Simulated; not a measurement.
# La2Al2O6, HSE06: a self-consistent calculation at fixed positions

Program: an electronic-structure code (development build), plane waves with its own PAW datasets. The cell is strained, with displaced atoms. It was generated, and needn't be a real material.

## Input

Lengths are in Å, energies in eV and positions fractional. Keys for the starting density, mixing and convergence are left out.

```yaml
crystal:
  lattice:
    - [2.688463, 1.547001, 4.329976]
    - [-2.569366, 1.501427, 4.272971]
    - [0.02008, -3.12349, 4.328099]
  atoms:
    - { symbol: La, position: [0.256372, 0.234093, 0.252066] }
    - { symbol: La, position: [0.738284, 0.743458, 0.777644] }
    - { symbol: Al, position: [0.015244, 0.993711, 0.995891] }
    - { symbol: Al, position: [0.510124, 0.484658, 0.495974] }
    - { symbol: O, position: [0.773768, 0.723269, 0.249206] }
    - { symbol: O, position: [0.256639, 0.781374, 0.718529] }
    - { symbol: O, position: [0.710447, 0.253063, 0.776734] }
    - { symbol: O, position: [0.221896, 0.278114, 0.748612] }
    - { symbol: O, position: [0.777158, 0.1916, 0.283329] }
    - { symbol: O, position: [0.285543, 0.752163, 0.209811] }
kpoints:
  mp_grid: { grid: [3, 3, 3], shift: [0, 0, 0] }
magnetization:
  spin_polarized: false
scf:
  occupations: { method: fermi_dirac }
hamiltonian:
  pseudopotentials: { kind: paw }
  xc: hse06
basis:
  ecutwfc: 420
```

## Result

The hybrid ran on the mesh above. Its free energy and density were then corrected to a 4×4×4 mesh, by adding the change that a PBE run showed between the two meshes.

- Free energy: -17006.7334 eV per cell, -1700.6733 eV per atom (its zero depends on the PAW datasets)
- Valence electrons: 64
- k-points at the start of the run: 14
- Spin: not polarised

Electrons near each atom are the smooth valence density's integral over a sphere (radii in Å: La 1.40, Al 1.40, O 0.95). The spheres may overlap, only waves up to 11 Å⁻¹ are summed, and the values aren't ionic charges.

| Atom | Electrons |
|---|---|
| La 1 | 8.19 |
| La 2 | 8.22 |
| Al 3 | 4.37 |
| Al 4 | 4.14 |
| O 5 | 5.85 |
| O 6 | 5.87 |
| O 7 | 5.86 |
| O 8 | 5.88 |
| O 9 | 5.88 |
| O 10 | 5.89 |

Long-wave Fourier components of the smooth valence density, as the integral over the cell of the density times exp(-iG·r), in electrons:

| h k l | d, Å | Re | Im |
|---|---|---|---|
| 0 0 1 | 4.390 | 1.10 | 0.03 |
| 1 0 0 | 4.360 | -0.82 | -0.11 |
| 1 1 1 | 4.309 | -0.86 | -0.09 |
| 0 1 0 | 4.252 | 1.49 | 0.24 |
| 1 0 1 | 3.760 | 0.57 | -0.73 |
| 1 1 0 | 3.752 | 0.61 | -1.35 |
| 0 1 1 | 3.730 | 0.85 | -0.09 |
| 1 0 -1 | 2.689 | -2.16 | 1.21 |
| 1 1 2 | 2.668 | -1.27 | -0.83 |
| 2 1 1 | 2.663 | -1.21 | -1.79 |
| 0 1 -1 | 2.649 | -2.35 | 2.32 |
| 1 -1 0 | 2.628 | -1.27 | 0.97 |
| 1 2 1 | 2.603 | -1.25 | 0.06 |
| 2 1 0 | 2.282 | -5.15 | 0.11 |

This state isn't known to be the ground state.
